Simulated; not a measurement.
# Co2Lu, HSE06: a self-consistent calculation at fixed positions

Program: an electronic-structure code (development build), plane waves with its own PAW datasets. The cell is a known structure type with other elements put in, then strained and with its atoms displaced. It was generated, and needn't be a real material.

## Input

Lengths are in Å, energies in eV and positions fractional. Keys for the starting density, mixing and convergence are left out.

```yaml
crystal:
  lattice:
    - [3.423462, 0.041036, 0.043651]
    - [-1.676193, 3.069374, -0.052886]
    - [0.049866, -0.040972, 3.898636]
  atoms:
    - { symbol: Co, position: [0.305998, 0.61448, 0.47823], spin: 3.0 }
    - { symbol: Co, position: [0.672635, 0.328386, 0.53274], spin: 3.0 }
    - { symbol: Lu, position: [0.01771, 0.031004, 0.020707] }
kpoints:
  mp_grid: { grid: [6, 6, 5], shift: [0, 0, 0] }
magnetization:
  spin_polarized: true
scf:
  occupations: { method: fermi_dirac, width: 0.0419 }
hamiltonian:
  pseudopotentials: { kind: paw }
  xc: hse06
basis:
  ecutwfc: 420
```

## Result

- Free energy: -24978.7627 eV per cell, -8326.2542 eV per atom (its zero depends on the PAW datasets)
- Energy extrapolated to zero smearing: -24978.7601 eV per cell
- Valence electrons: 59
- k-points at the start of the run: 92
- Spin: collinear
- Total spin moment of the cell: about 1.9 μB

Electrons near each atom are the smooth valence density's integral over a sphere (radii in Å: Co 1.39, Lu 1.40). The spheres may overlap, only waves up to 11 Å⁻¹ are summed, and the values aren't ionic charges. The spin moments are the program's own, from other spheres that don't overlap.

| Atom | Electrons | Spin moment, μB |
|---|---|---|
| Co 1 | 18.07 | 1.34 |
| Co 2 | 18.03 | 1.39 |
| Lu 3 | 23.14 | -0.17 |

Long-wave Fourier components of the smooth valence density, as the integral over the cell of the density times exp(-iG·r), in electrons:

| h k l | d, Å | Re | Im |
|---|---|---|---|
| 0 0 1 | 3.897 | -8.42 | -1.60 |
| 0 1 0 | 3.089 | 1.45 | -6.25 |
| 1 0 0 | 3.024 | 6.91 | -2.63 |
| 1 -1 0 | 2.963 | 5.52 | 2.75 |
| 0 1 -1 | 2.446 | 25.5 | 1.32 |
| 1 0 1 | 2.404 | 19.8 | -3.35 |
| 1 -1 1 | 2.397 | 28.0 | -2.64 |
| 0 1 1 | 2.396 | 30.3 | -2.31 |
| 1 0 -1 | 2.375 | 26.8 | 1.51 |
| 1 -1 -1 | 2.323 | 20.6 | 2.53 |
| 0 0 2 | 1.948 | 29.3 | -4.33 |
| 1 1 0 | 1.783 | 26.7 | 0.75 |
| 1 -2 0 | 1.746 | 26.2 | -1.82 |
| 2 -1 0 | 1.711 | 26.9 | -1.04 |

This state isn't known to be the ground state.
